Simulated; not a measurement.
# Au5ZnSe, r2SCAN: a self-consistent calculation at fixed positions

Program: an electronic-structure code (development build), plane waves with its own PAW datasets. The cell is a known structure type with other elements put in, at an estimated volume, with no exact symmetry. It was generated, and needn't be a real material.

## Input

Lengths are in Å, energies in eV and positions fractional. Keys for the starting density, mixing and convergence are left out.

```yaml
crystal:
  lattice:
    - [4.30198656, -0.01245613, 0.0128414]
    - [-0.01245613, 4.21698195, -0.07502192]
    - [0.0225541, -0.13176413, 7.37908236]
  atoms:
    - { symbol: Au, position: [0.513386, 0.01138, 0.73287] }
    - { symbol: Au, position: [0.013295, 0.493558, 0.672307] }
    - { symbol: Au, position: [0.480061, 0.993736, 0.309809] }
    - { symbol: Au, position: [0.996588, 0.485904, 0.244748] }
    - { symbol: Au, position: [0.009324, 0.040116, 0.978376] }
    - { symbol: Zn, position: [0.520245, 0.4653, 0.002776] }
    - { symbol: Se, position: [0.99596, 0.005467, 0.511933] }
kpoints:
  mp_grid: { grid: [4, 4, 3], shift: [0.0, 0.5, 0.0] }
magnetization:
  spin_polarized: false
scf:
  occupations: { method: fermi_dirac, width: 0.0263 }
  lower_state_search: "off"
hamiltonian:
  pseudopotentials: { kind: paw }
  xc: r2scan
total_charge: 2
basis:
  ecutwfc: 500
```

## Result

- Free energy: -74650.2601 eV per cell, -10664.3229 eV per atom (its zero depends on the PAW datasets)
- Energy extrapolated to zero smearing: -74650.2556 eV per cell
- Valence electrons: 121
- k-points at the start of the run: 24
- Spin: not polarised

Electrons near each atom are the smooth valence density's integral over a sphere (radii in Å: Au 1.40, Zn 1.40, Se 1.40). The spheres may overlap, only waves up to 11 Å⁻¹ are summed, and the values aren't ionic charges.

| Atom | Electrons |
|---|---|
| Au 1 | 17.70 |
| Au 2 | 17.80 |
| Au 3 | 17.62 |
| Au 4 | 17.63 |
| Au 5 | 17.62 |
| Zn 6 | 10.84 |
| Se 7 | 15.17 |

Long-wave Fourier components of the smooth valence density, as its integral over the cell times exp(-iG·r), in electrons:

| h k l | d, Å | Re | Im |
|---|---|---|---|
| 0 0 1 | 7.375 | -2.20 | 2.34 |
| 1 0 0 | 4.302 | 18.0 | -0.81 |
| 0 1 0 | 4.215 | 17.4 | -8.63 |
| 1 0 1 | 3.725 | -8.51 | 1.46 |
| 0 1 -1 | 3.717 | -9.69 | -10.2 |
| 1 0 -1 | 3.707 | -5.83 | 0.79 |
| 0 0 2 | 3.688 | -10.2 | -4.28 |
| 0 1 1 | 3.605 | -7.20 | 0.36 |
| 1 -1 0 | 3.019 | -16.7 | 1.44 |
| 1 1 0 | 3.002 | -16.2 | -3.83 |
| 0 1 -2 | 2.826 | 11.2 | -19.9 |
| 1 -1 1 | 2.824 | 16.1 | 1.15 |
| 1 0 2 | 2.808 | 15.0 | -12.3 |
| 1 1 -1 | 2.801 | 22.5 | -4.82 |

This state isn't known to be the ground state.
